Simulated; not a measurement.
# BaB2O5Cu, a composed functional: a self-consistent calculation at fixed positions

Program: an electronic-structure code (development build), plane waves with its own PAW datasets. The cell matches entry 1510883 of the Crystallography Open Database, at 1.037 times its volume per atom.

## Input

Lengths are in Å, energies in eV and positions fractional. Keys for the starting density, mixing and convergence are left out.

```yaml
crystal:
  lattice:
    - [3.281714, 4.63792, 0.0]
    - [3.281714, -4.63792, 0.0]
    - [0.429867, 0.0, -3.995969]
  atoms:
    - { symbol: Ba, position: [0.0, 0.0, 0.0] }
    - { symbol: B, position: [0.4879, 0.8705, 0.6] }
    - { symbol: B, position: [0.1295, 0.5121, 0.4] }
    - { symbol: O, position: [0.238, 0.762, 0.5] }
    - { symbol: O, position: [0.5411, 0.0853, 0.757] }
    - { symbol: O, position: [0.9147, 0.4589, 0.243] }
    - { symbol: O, position: [0.6666, 0.7608, 0.535] }
    - { symbol: O, position: [0.2392, 0.3334, 0.465] }
    - { symbol: Cu, position: [0.5898, 0.4102, 0.5] }
kpoints:
  mp_grid: { grid: [4, 4, 5], shift: [0.0, 0.0, 0.0] }
magnetization:
  spin_polarized: false
scf:
  occupations: { method: fermi_dirac }
  lower_state_search: "off"
hamiltonian:
  pseudopotentials: { kind: paw }
  xc: { exchange: slater, correlation: pbe }
total_charge: -1
basis:
  ecutwfc: 420
```

## Result

- Free energy: -15267.0147 eV per cell, -1696.3350 eV per atom (its zero depends on the PAW datasets)
- Energy extrapolated to zero smearing: -15267.0092 eV per cell
- Valence electrons: 66
- k-points at the start of the run: 27
- Spin: not polarised

Electrons near each atom are the smooth valence density's integral over a sphere (radii in Å: Ba 1.40, B 1.15, O 0.95, Cu 1.40). The spheres may overlap, only waves up to 11 Å⁻¹ are summed, and the values aren't ionic charges.

| Atom | Electrons |
|---|---|
| Ba 1 | 7.38 |
| B 2 | 5.22 |
| B 3 | 5.22 |
| O 4 | 5.91 |
| O 5 | 5.81 |
| O 6 | 5.81 |
| O 7 | 5.83 |
| O 8 | 5.83 |
| Cu 9 | 19.25 |

Long-wave Fourier components of the smooth valence density, as its integral over the cell times exp(-iG·r), in electrons:

| h k l | d, Å | Re | Im |
|---|---|---|---|
| 0 1 0 | 5.337 | -11.1 | -5.61 |
| 1 0 0 | 5.337 | -11.1 | 5.61 |
| 1 -1 0 | 4.638 | 3.63 | -10.3 |
| 0 0 1 | 3.996 | -28.4 | 0.00 |
| 0 1 1 | 3.342 | 17.6 | 12.4 |
| 1 0 1 | 3.342 | 17.6 | -12.4 |
| 1 1 0 | 3.263 | 6.89 | 0.00 |
| 0 1 -1 | 3.072 | 19.0 | -8.35 |
| 1 0 -1 | 3.072 | 19.0 | 8.35 |
| 1 -1 1 | 3.027 | -4.68 | 7.51 |
| 1 -1 -1 | 3.027 | -4.68 | 7.51 |
| 1 -2 0 | 2.794 | 4.57 | 14.0 |
| 2 -1 0 | 2.794 | 4.57 | 14.0 |
| 1 1 1 | 2.671 | -11.5 | 0.00 |

This state isn't known to be the ground state.
